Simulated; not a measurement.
# Eu2As2Ag2, PBE: a self-consistent calculation at fixed positions

Program: an electronic-structure code (development build), plane waves with its own PAW datasets. The cell matches entry 7209306 of the Crystallography Open Database, at 0.979 times its volume per atom.

## Input

Lengths are in Å, energies in eV and positions fractional. Keys for the starting density, mixing and convergence are left out.

```yaml
crystal:
  lattice:
    - [4.48363441, 0.0, 0.0]
    - [-2.2418172, 3.88294058, 0.0]
    - [0.0, 0.0, 8.04889817]
  atoms:
    - { symbol: Eu, position: [0.0, 0.0, 0.0] }
    - { symbol: Eu, position: [0.0, 0.0, 0.5] }
    - { symbol: As, position: [0.3333, 0.6667, 0.25] }
    - { symbol: As, position: [0.6666, 0.3333, 0.75] }
    - { symbol: Ag, position: [0.3333, 0.6667, 0.75] }
    - { symbol: Ag, position: [0.6666, 0.3333, 0.25] }
kpoints:
  mp_grid: { grid: [5, 5, 3], shift: [0.0, 0.0, 0.5] }
magnetization:
  spin_polarized: true
scf:
  occupations: { method: fermi_dirac }
hamiltonian:
  pseudopotentials: { kind: paw }
  xc: pbe
basis:
  ecutwfc: 420
```

## Result

- Free energy: -42431.1224 eV per cell, -7071.8537 eV per atom (its zero depends on the PAW datasets)
- Energy extrapolated to zero smearing: -42431.0536 eV per cell
- Valence electrons: 102
- k-points at the start of the run: 18
- Spin: collinear
- Total spin moment of the cell: about 14.0 μB

Electrons near each atom are the smooth valence density's integral over a sphere (radii in Å: Eu 1.40, As 1.40, Ag 1.40). The spheres may overlap, only waves up to 11 Å⁻¹ are summed, and the values aren't ionic charges. The spin moments are the program's own, from other spheres that don't overlap.

| Atom | Electrons | Spin moment, μB |
|---|---|---|
| Eu 1 | 14.79 | 6.80 |
| Eu 2 | 14.79 | 6.80 |
| As 3 | 14.16 | -0.05 |
| As 4 | 14.16 | -0.05 |
| Ag 5 | 18.22 | 0.01 |
| Ag 6 | 18.22 | 0.01 |

Long-wave Fourier components of the smooth valence density, as its integral over the cell times exp(-iG·r), in electrons:

| h k l | d, Å | Re | Im |
|---|---|---|---|
| 0 0 2 | 4.024 | -29.5 | 0.00 |
| 1 -1 0 | 3.883 | -2.92 | -0.01 |
| 1 0 0 | 3.883 | -2.92 | -0.01 |
| 0 1 0 | 3.883 | -2.91 | 0.00 |
| 1 0 1 | 3.497 | 4.92 | 0.00 |
| 1 0 -1 | 3.497 | -4.92 | 0.00 |
| 1 -1 1 | 3.497 | -4.92 | 0.00 |
| 1 -1 -1 | 3.497 | 4.92 | 0.00 |
| 0 1 1 | 3.497 | -4.93 | 0.00 |
| 0 1 -1 | 3.497 | 4.93 | 0.00 |
| 1 0 2 | 2.794 | 39.7 | 0.01 |
| 1 0 -2 | 2.794 | 39.7 | 0.01 |
| 1 -1 2 | 2.794 | 39.7 | 0.01 |
| 1 -1 -2 | 2.794 | 39.7 | 0.01 |

This state isn't known to be the ground state.
